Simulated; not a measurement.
# Mn2Se3SCs4, r2SCAN: a self-consistent calculation at fixed positions

Program: an electronic-structure code (development build), plane waves with its own PAW datasets. The cell is a crystal's, with a point defect. It was generated, and needn't be a real material.

## Input

Lengths are in Å, energies in eV and positions fractional. Keys for the starting density, mixing and convergence are left out.

```yaml
crystal:
  lattice:
    - [-0.065163, 0.006765, 6.793632]
    - [7.675827, 0.019839, -0.073986]
    - [3.889217, 7.108573, -3.426561]
  atoms:
    - { symbol: Mn, position: [0.256098, 0.992033, 0.003246] }
    - { symbol: Mn, position: [0.751191, 0.005269, 0.990782] }
    - { symbol: Se, position: [0.893873, 0.281132, 0.799492] }
    - { symbol: S, position: [0.101005, 0.732408, 0.193827] }
    - { symbol: Se, position: [0.6122, 0.080071, 0.199232] }
    - { symbol: Se, position: [0.40095, 0.921355, 0.801991] }
    - { symbol: Cs, position: [0.149701, 0.195081, 0.294357] }
    - { symbol: Cs, position: [0.844654, 0.797085, 0.711946] }
    - { symbol: Cs, position: [0.34387, 0.49072, 0.696929] }
    - { symbol: Cs, position: [0.65218, 0.509499, 0.297997] }
kpoints:
  mp_grid: { grid: [3, 3, 3], shift: [0.5, 0.5, 0.0] }
magnetization:
  spin_polarized: false
scf:
  occupations: { method: fermi_dirac, width: 0.0415 }
  lower_state_search: "off"
hamiltonian:
  pseudopotentials: { kind: paw }
  xc: r2scan
total_charge: -1
basis:
  ecutwfc: 500
```

## Result

- Free energy: -47890.0009 eV per cell, -4789.0001 eV per atom (its zero depends on the PAW datasets)
- Energy extrapolated to zero smearing: -47889.9722 eV per cell
- Valence electrons: 121
- k-points at the start of the run: 14
- Spin: not polarised

Electrons near each atom are the smooth valence density's integral over a sphere (radii in Å: Mn 1.40, Se 1.40, S 1.32, Cs 1.40). The spheres may overlap, only waves up to 11 Å⁻¹ are summed, and the values aren't ionic charges.

| Atom | Electrons |
|---|---|
| Mn 1 | 14.14 |
| Mn 2 | 14.19 |
| Se 3 | 15.08 |
| S 4 | 5.27 |
| Se 5 | 15.06 |
| Se 6 | 15.07 |
| Cs 7 | 6.71 |
| Cs 8 | 6.71 |
| Cs 9 | 6.71 |
| Cs 10 | 6.71 |

Long-wave Fourier components of the smooth valence density, as its integral over the cell times exp(-iG·r), in electrons:

| h k l | d, Å | Re | Im |
|---|---|---|---|
| 0 0 1 | 7.102 | 35.7 | 9.69 |
| 0 1 1 | 6.767 | 31.4 | -4.01 |
| 0 1 0 | 6.737 | 40.7 | -9.04 |
| 1 0 0 | 6.133 | -7.68 | 7.01 |
| 1 0 -1 | 6.123 | -6.82 | -4.12 |
| 1 -1 -1 | 5.136 | -5.62 | 9.03 |
| 1 1 0 | 5.039 | -2.60 | -8.06 |
| 1 -1 -2 | 4.165 | 19.6 | -1.25 |
| 1 -1 0 | 4.158 | -24.6 | 6.48 |
| 1 1 1 | 4.119 | 20.6 | 0.05 |
| 1 1 -1 | 4.100 | -21.0 | -4.49 |
| 0 1 2 | 4.039 | 19.7 | 7.76 |
| 0 1 -1 | 4.020 | 36.2 | -0.46 |
| 1 0 1 | 3.888 | 1.95 | 8.10 |

This state isn't known to be the ground state.
